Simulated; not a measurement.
# Ti2Ge4, r2SCAN: a self-consistent calculation at fixed positions

Program: an electronic-structure code (development build), plane waves with its own PAW datasets. The cell matches entry 1539268 of the Crystallography Open Database, at 0.993 times its volume per atom.

## Input

Lengths are in Å, energies in eV and positions fractional. Keys for the starting density, mixing and convergence are left out.

```yaml
crystal:
  lattice:
    - [0.0, 2.50899817, 4.28674559]
    - [4.42142342, 0.0, 4.28674559]
    - [4.42142342, 2.50899817, 0.0]
  atoms:
    - { symbol: Ti, position: [0.0, 0.0, 0.0] }
    - { symbol: Ti, position: [0.25, 0.25, 0.25] }
    - { symbol: Ge, position: [0.667, 0.333, 0.333] }
    - { symbol: Ge, position: [0.333, 0.667, 0.667] }
    - { symbol: Ge, position: [0.583, 0.917, 0.917] }
    - { symbol: Ge, position: [0.917, 0.583, 0.583] }
kpoints:
  mp_grid: { grid: [5, 5, 5], shift: [0.0, 0.5, 0.5] }
magnetization:
  spin_polarized: false
scf:
  occupations: { method: fermi_dirac }
  lower_state_search: "off"
hamiltonian:
  pseudopotentials: { kind: paw }
  xc: r2scan
basis:
  ecutwfc: 500
```

## Result

- Free energy: -22222.6819 eV per cell, -3703.7803 eV per atom (its zero depends on the PAW datasets)
- Energy extrapolated to zero smearing: -22222.6469 eV per cell
- Valence electrons: 80
- k-points at the start of the run: 27
- Spin: not polarised

Electrons near each atom are the smooth valence density's integral over a sphere (radii in Å: Ti 1.40, Ge 1.40). The spheres may overlap, only waves up to 11 Å⁻¹ are summed, and the values aren't ionic charges.

| Atom | Electrons |
|---|---|
| Ti 1 | 10.98 |
| Ti 2 | 10.98 |
| Ge 3 | 13.16 |
| Ge 4 | 13.16 |
| Ge 5 | 13.16 |
| Ge 6 | 13.16 |

Long-wave Fourier components of the smooth valence density, as its integral over the cell times exp(-iG·r), in electrons:

| h k l | d, Å | Re | Im |
|---|---|---|---|
| 0 0 1 | 3.889 | -2.22 | 2.22 |
| 0 1 0 | 3.889 | -2.22 | 2.22 |
| 1 0 0 | 3.889 | -2.22 | 2.22 |
| 1 1 1 | 3.889 | -2.22 | -2.22 |
| 1 0 -1 | 3.078 | -4.94 | 0.00 |
| 1 2 1 | 3.078 | -4.94 | 0.00 |
| 0 1 2 | 2.437 | 23.0 | 23.0 |
| 0 2 1 | 2.437 | 23.0 | 23.0 |
| 1 2 2 | 2.437 | 23.0 | -23.0 |
| 1 -1 -1 | 2.437 | 23.0 | 23.0 |
| 1 1 -1 | 2.391 | -2.51 | 2.51 |
| 1 2 0 | 2.391 | -2.51 | -2.51 |
| 2 1 0 | 2.391 | -2.51 | -2.51 |
| 2 2 1 | 2.391 | -2.51 | 2.51 |

This state isn't known to be the ground state.
